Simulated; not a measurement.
# P2Ag2K4, r2SCAN: a self-consistent calculation at fixed positions

Program: an electronic-structure code (development build), plane waves with its own PAW datasets. The cell is a slab in vacuum. It was generated, and needn't be a real material.

## Input

Lengths are in Å, energies in eV and positions fractional. Keys for the starting density, mixing and convergence are left out.

```yaml
crystal:
  lattice:
    - [5.954582, 0.0, 0.0]
    - [-0.027293, 6.19206, 0.0]
    - [0.0, 0.0, 15.909811]
  atoms:
    - { symbol: P, position: [0.272829, 0.874006, 0.212616] }
    - { symbol: P, position: [0.742814, 0.559599, 0.376808] }
    - { symbol: Ag, position: [0.968904, 0.715397, 0.296054] }
    - { symbol: Ag, position: [0.53708, 0.645261, 0.268901] }
    - { symbol: K, position: [0.226172, 0.239939, 0.363122] }
    - { symbol: K, position: [0.772049, 0.113049, 0.241788] }
    - { symbol: K, position: [0.733138, 0.753797, 0.088421] }
    - { symbol: K, position: [0.24996, 0.393567, 0.104282] }
kpoints:
  mp_grid: { grid: [3, 3, 1], shift: [0.0, 0.0, 0.0] }
magnetization:
  spin_polarized: false
scf:
  occupations: { method: fermi_dirac }
  lower_state_search: "off"
hamiltonian:
  pseudopotentials: { kind: paw }
  xc: r2scan
basis:
  ecutwfc: 500
```

## Result

- Free energy: -22895.5064 eV per cell, -2861.9383 eV per atom (its zero depends on the PAW datasets)
- Energy extrapolated to zero smearing: -22895.4353 eV per cell
- Valence electrons: 84
- k-points at the start of the run: 5
- Spin: not polarised

Electrons near each atom are the smooth valence density's integral over a sphere (radii in Å: P 1.39, Ag 1.40, K 1.40). The spheres may overlap, only waves up to 11 Å⁻¹ are summed, and the values aren't ionic charges.

| Atom | Electrons |
|---|---|
| P 1 | 4.53 |
| P 2 | 4.97 |
| Ag 3 | 18.48 |
| Ag 4 | 18.47 |
| K 5 | 7.81 |
| K 6 | 7.88 |
| K 7 | 7.83 |
| K 8 | 7.81 |

Long-wave Fourier components of the smooth valence density, as the integral over the cell of the density times exp(-iG·r), in electrons:

| h k l | d, Å | Re | Im |
|---|---|---|---|
| 0 0 1 | 15.910 | -1.00 | -69.9 |
| 0 0 2 | 7.955 | -39.9 | 8.52 |
| 0 1 0 | 6.192 | -14.6 | 25.3 |
| 1 0 0 | 5.955 | 0.69 | 7.21 |
| 0 1 1 | 5.770 | 25.0 | 11.5 |
| 0 1 -1 | 5.770 | -22.3 | -10.6 |
| 1 0 1 | 5.577 | 2.93 | -0.18 |
| 1 0 -1 | 5.577 | -11.0 | 0.36 |
| 0 0 3 | 5.303 | 19.7 | 15.9 |
| 0 1 2 | 4.886 | 0.38 | -24.2 |
| 0 1 -2 | 4.886 | 6.88 | -16.5 |
| 1 0 2 | 4.767 | 0.10 | -0.84 |
| 1 0 -2 | 4.767 | 2.05 | -14.0 |
| 1 -1 0 | 4.301 | 23.6 | 1.14 |

This state isn't known to be the ground state.
